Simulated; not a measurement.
# Pb2Re3Te2, PBE: a self-consistent calculation at fixed positions

Program: an electronic-structure code (development build), plane waves with its own PAW datasets. The cell is a known structure type with other elements put in, then strained and with its atoms displaced. It was generated, and needn't be a real material.

## Input

Lengths are in Å, energies in eV and positions fractional. Keys for the starting density, mixing and convergence are left out.

```yaml
crystal:
  lattice:
    - [3.051891, -1.75778, -4.979873]
    - [0.003407, 3.533521, -4.984133]
    - [3.047849, 1.759381, 4.976832]
  atoms:
    - { symbol: Pb, position: [0.991454, 0.03305, 0.009741] }
    - { symbol: Pb, position: [0.495401, 0.527062, 0.519771] }
    - { symbol: Re, position: [0.477481, 0.018268, 0.509383] }
    - { symbol: Re, position: [0.029069, 0.461282, 0.512642] }
    - { symbol: Re, position: [0.026716, 0.975531, 0.484801] }
    - { symbol: Te, position: [0.278328, 0.266911, 0.851864] }
    - { symbol: Te, position: [0.726171, 0.707841, 0.127896] }
kpoints:
  mp_grid: { grid: [4, 4, 4], shift: [0.5, 0.0, 0.0] }
magnetization:
  spin_polarized: false
scf:
  occupations: { method: fermi_dirac }
  lower_state_search: "off"
hamiltonian:
  pseudopotentials: { kind: paw }
  xc: pbe
basis:
  ecutwfc: 420
```

## Result

- Free energy: -70369.7285 eV per cell, -10052.8184 eV per atom (its zero depends on the PAW datasets)
- Energy extrapolated to zero smearing: -70369.5766 eV per cell
- Valence electrons: 105
- k-points at the start of the run: 32
- Spin: not polarised

Electrons near each atom are the smooth valence density's integral over a sphere (radii in Å: Pb 1.40, Re 1.40, Te 1.40). The spheres may overlap, only waves up to 11 Å⁻¹ are summed, and the values aren't ionic charges.

| Atom | Electrons |
|---|---|
| Pb 1 | 12.03 |
| Pb 2 | 12.07 |
| Re 3 | 13.71 |
| Re 4 | 13.73 |
| Re 5 | 13.80 |
| Te 6 | 14.77 |
| Te 7 | 14.33 |

Long-wave Fourier components of the smooth valence density, as its integral over the cell times exp(-iG·r), in electrons:

| h k l | d, Å | Re | Im |
|---|---|---|---|
| 0 1 0 | 4.992 | 7.25 | -3.22 |
| 1 0 0 | 4.981 | 7.47 | -5.56 |
| 0 0 1 | 4.980 | -18.9 | 2.25 |
| 1 1 -1 | 4.980 | 2.84 | 3.22 |
| 1 1 0 | 4.319 | -13.7 | -5.55 |
| 0 1 -1 | 4.314 | -12.6 | 1.29 |
| 1 0 -1 | 4.314 | -11.5 | 10.6 |
| 1 2 -1 | 3.055 | 25.6 | -5.95 |
| 0 1 1 | 3.055 | 18.4 | -1.64 |
| 1 -1 0 | 3.053 | 25.9 | 0.35 |
| 1 0 1 | 3.050 | 19.4 | 3.42 |
| 2 1 -1 | 3.050 | 25.9 | -0.41 |
| 1 1 -2 | 3.048 | 16.3 | -4.86 |
| 1 2 0 | 2.607 | 14.7 | 4.65 |

This state isn't known to be the ground state.
